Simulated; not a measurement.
# AgCd, PBE0 with spin-orbit coupling: a self-consistent calculation at fixed positions

Program: an electronic-structure code (development build), plane waves with its own PAW datasets. The cell is a known structure type with other elements put in, at an estimated volume. It was generated, and needn't be a real material.

## Input

Lengths are in Å, energies in eV and positions fractional. Keys for the starting density, mixing and convergence are left out.

```yaml
crystal:
  lattice:
    - [3.449847, 0.0, 0.0]
    - [0.0, 3.449847, 0.0]
    - [0.0, 0.0, 3.449847]
  atoms:
    - { symbol: Ag, position: [0.0, 0.0, 0.0] }
    - { symbol: Cd, position: [0.5, 0.5, 0.5] }
kpoints:
  mp_grid: { grid: [3, 3, 3], shift: [0, 0, 0] }
magnetization:
  noncollinear: true
  spin_orbit: true
scf:
  occupations: { method: fermi_dirac, width: 0.1344 }
hamiltonian:
  pseudopotentials: { kind: paw_fr }
  xc: pbe0
basis:
  ecutwfc: 420
```

## Result

The hybrid ran on the mesh above. Its free energy and density were then corrected to a 5×5×5 mesh, by adding the change that a PBE run showed between the two meshes.

- Free energy: -15848.9281 eV per cell, -7924.4641 eV per atom (its zero depends on the PAW datasets)
- Valence electrons: 39
- k-points at the start of the run: 4
- Spin: spinor wavefunctions, with every site's spin moment under 0.01 μB

Electrons near each atom are the smooth valence density's integral over a sphere (radii in Å: Ag 1.40, Cd 1.40). The spheres may overlap, only waves up to 11 Å⁻¹ are summed, and the values aren't ionic charges.

| Atom | Electrons |
|---|---|
| Ag 1 | 18.01 |
| Cd 2 | 18.67 |

Long-wave Fourier components of the smooth valence density, as its integral over the cell times exp(-iG·r), in electrons:

| h k l | d, Å | Re | Im |
|---|---|---|---|
| 0 0 1 | 3.450 | -0.79 | 0.00 |
| 0 1 0 | 3.450 | -0.79 | 0.00 |
| 1 0 0 | 3.450 | -0.79 | 0.00 |
| 0 1 1 | 2.439 | 22.0 | 0.00 |
| 0 1 -1 | 2.439 | 22.0 | 0.00 |
| 1 0 1 | 2.439 | 22.0 | 0.00 |
| 1 0 -1 | 2.439 | 22.0 | 0.00 |
| 1 1 0 | 2.439 | 22.0 | 0.00 |
| 1 -1 0 | 2.439 | 22.0 | 0.00 |
| 1 1 1 | 1.992 | -0.88 | 0.00 |
| 1 1 -1 | 1.992 | -0.88 | 0.00 |
| 1 -1 1 | 1.992 | -0.88 | 0.00 |
| 1 -1 -1 | 1.992 | -0.88 | 0.00 |
| 0 0 2 | 1.725 | 14.2 | 0.00 |

A later search on this cell and these settings reached a state 19 meV per atom lower, so the state above isn't the ground state.
